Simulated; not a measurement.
# Cr2F4, a composed functional: a self-consistent calculation at fixed positions

Program: an electronic-structure code (development build), plane waves with its own PAW datasets. The cell is a known structure type with other elements put in, at an estimated volume. It was generated, and needn't be a real material.

## Input

Lengths are in Å, energies in eV and positions fractional. Keys for the starting density, mixing and convergence are left out.

```yaml
crystal:
  lattice:
    - [2.521318, 2.521318, 5.042636]
    - [-2.521318, 2.521318, 0.0]
    - [2.521318, 2.521318, 0.0]
  atoms:
    - { symbol: Cr, position: [0.0, 0.0, 0.0], spin: 3.0 }
    - { symbol: Cr, position: [0.5, 0.5, 0.0], spin: 3.0 }
    - { symbol: F, position: [0.25, 0.0, 0.25], spin: 0.0 }
    - { symbol: F, position: [0.75, 0.5, 0.25], spin: 0.0 }
    - { symbol: F, position: [0.25, 0.5, 0.75], spin: 0.0 }
    - { symbol: F, position: [0.75, 0.0, 0.75], spin: 0.0 }
kpoints:
  mp_grid: { grid: [4, 5, 6], shift: [0.0, 0.5, 0.5] }
magnetization:
  spin_polarized: true
scf:
  occupations: { method: fermi_dirac }
hamiltonian:
  pseudopotentials: { kind: paw }
  xc: { exchange: r2scan, correlation: pbe }
total_charge: 1
basis:
  ecutwfc: 500
```

## Result

- Free energy: -10017.0551 eV per cell, -1669.5092 eV per atom (its zero depends on the PAW datasets)
- Energy extrapolated to zero smearing: -10017.0127 eV per cell
- Valence electrons: 55
- k-points at the start of the run: 60 (the crystal's symmetry wasn't imposed)
- Spin: collinear
- Total spin moment of the cell: about 7.0 μB

Electrons near each atom are the smooth valence density's integral over a sphere (radii in Å: Cr 1.40, F 0.96). The spheres may overlap, only waves up to 11 Å⁻¹ are summed, and the values aren't ionic charges. The spin moments are the program's own, from other spheres that don't overlap.

| Atom | Electrons | Spin moment, μB |
|---|---|---|
| Cr 1 | 12.73 | 3.06 |
| Cr 2 | 12.73 | 3.06 |
| F 3 | 6.75 | 0.01 |
| F 4 | 6.75 | 0.01 |
| F 5 | 6.75 | 0.01 |
| F 6 | 6.75 | 0.01 |

Long-wave Fourier components of the smooth valence density, as its integral over the cell times exp(-iG·r), in electrons:

| h k l | d, Å | Re | Im |
|---|---|---|---|
| 0 0 1 | 2.911 | 18.1 | 0.00 |
| 1 1 0 | 2.911 | 18.1 | 0.00 |
| 1 -1 0 | 2.911 | 18.1 | 0.00 |
| 2 0 1 | 2.911 | 18.1 | 0.00 |
| 1 1 1 | 2.521 | -3.34 | 0.00 |
| 1 -1 1 | 2.521 | -3.34 | 0.00 |
| 2 0 0 | 2.521 | -3.35 | 0.00 |
| 0 1 1 | 2.255 | 0.06 | 0.00 |
| 0 1 -1 | 2.255 | -0.07 | 0.00 |
| 2 1 1 | 2.255 | -0.07 | 0.00 |
| 2 -1 1 | 2.255 | 0.06 | 0.00 |
| 2 1 0 | 2.059 | -0.13 | 0.00 |
| 2 -1 0 | 2.059 | 0.13 | 0.00 |
| 0 2 0 | 1.783 | 25.7 | 0.00 |

This state isn't known to be the ground state.
